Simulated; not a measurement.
# Ni3I3P3, a composed functional: a self-consistent calculation at fixed positions

Program: an electronic-structure code (development build), plane waves with its own PAW datasets. The cell is a known structure type with other elements put in, at an estimated volume. It was generated, and needn't be a real material.

## Input

Lengths are in Å, energies in eV and positions fractional. Keys for the starting density, mixing and convergence are left out.

```yaml
crystal:
  lattice:
    - [3.457835, 5.98914, 0.0]
    - [-3.457835, 5.98914, 0.0]
    - [0.0, 0.0, 4.370524]
  atoms:
    - { symbol: Ni, position: [0.25034, 0.74966, 0.0] }
    - { symbol: Ni, position: [0.74966, 0.0, 0.0] }
    - { symbol: Ni, position: [0.0, 0.25034, 0.0] }
    - { symbol: I, position: [0.58647, 0.41353, 0.5] }
    - { symbol: I, position: [0.41353, 0.0, 0.5] }
    - { symbol: I, position: [0.0, 0.58647, 0.5] }
    - { symbol: P, position: [0.33333, 0.33334, 0.0] }
    - { symbol: P, position: [0.66667, 0.66666, 0.0] }
    - { symbol: P, position: [0.0, 0.0, 0.5] }
kpoints:
  mp_grid: { grid: [3, 3, 4], shift: [0.0, 0.0, 0.0] }
magnetization:
  spin_polarized: false
scf:
  occupations: { method: fermi_dirac }
  lower_state_search: "off"
hamiltonian:
  pseudopotentials: { kind: paw }
  xc:
    exchange: { pbe: { weight: 1.0, kappa: 1.039, mu: 0.1026 } }
    correlation: pbe
basis:
  ecutwfc: 420
```

## Result

- Free energy: -41776.0677 eV per cell, -4641.7853 eV per atom (its zero depends on the PAW datasets)
- Energy extrapolated to zero smearing: -41775.9374 eV per cell
- Valence electrons: 120
- k-points at the start of the run: 9
- Spin: not polarised

Electrons near each atom are the smooth valence density's integral over a sphere (radii in Å: Ni 1.38, I 1.40, P 1.39). The spheres may overlap, only waves up to 11 Å⁻¹ are summed, and the values aren't ionic charges.

| Atom | Electrons |
|---|---|
| Ni 1 | 17.14 |
| Ni 2 | 17.14 |
| Ni 3 | 17.14 |
| I 4 | 14.96 |
| I 5 | 14.96 |
| I 6 | 14.96 |
| P 7 | 4.16 |
| P 8 | 4.16 |
| P 9 | 4.11 |

Long-wave Fourier components of the smooth valence density, as its integral over the cell times exp(-iG·r), in electrons:

| h k l | d, Å | Re | Im |
|---|---|---|---|
| 0 1 0 | 5.989 | 6.16 | 0.00 |
| 1 0 0 | 5.989 | 6.16 | 0.00 |
| 1 1 0 | 5.989 | 6.16 | 0.00 |
| 0 0 1 | 4.370 | 11.1 | 0.00 |
| 1 0 1 | 3.530 | 18.0 | 0.00 |
| 1 0 -1 | 3.530 | 18.0 | 0.00 |
| 0 1 1 | 3.530 | 18.0 | 0.00 |
| 0 1 -1 | 3.530 | 18.0 | 0.00 |
| 1 1 1 | 3.530 | 18.0 | 0.00 |
| 1 1 -1 | 3.530 | 18.0 | 0.00 |
| 1 2 0 | 3.458 | -21.9 | 7.43 |
| 1 -1 0 | 3.458 | -21.9 | 7.43 |
| 2 1 0 | 3.458 | -21.9 | -7.43 |
| 0 2 0 | 2.995 | 5.78 | 0.00 |

This state isn't known to be the ground state.
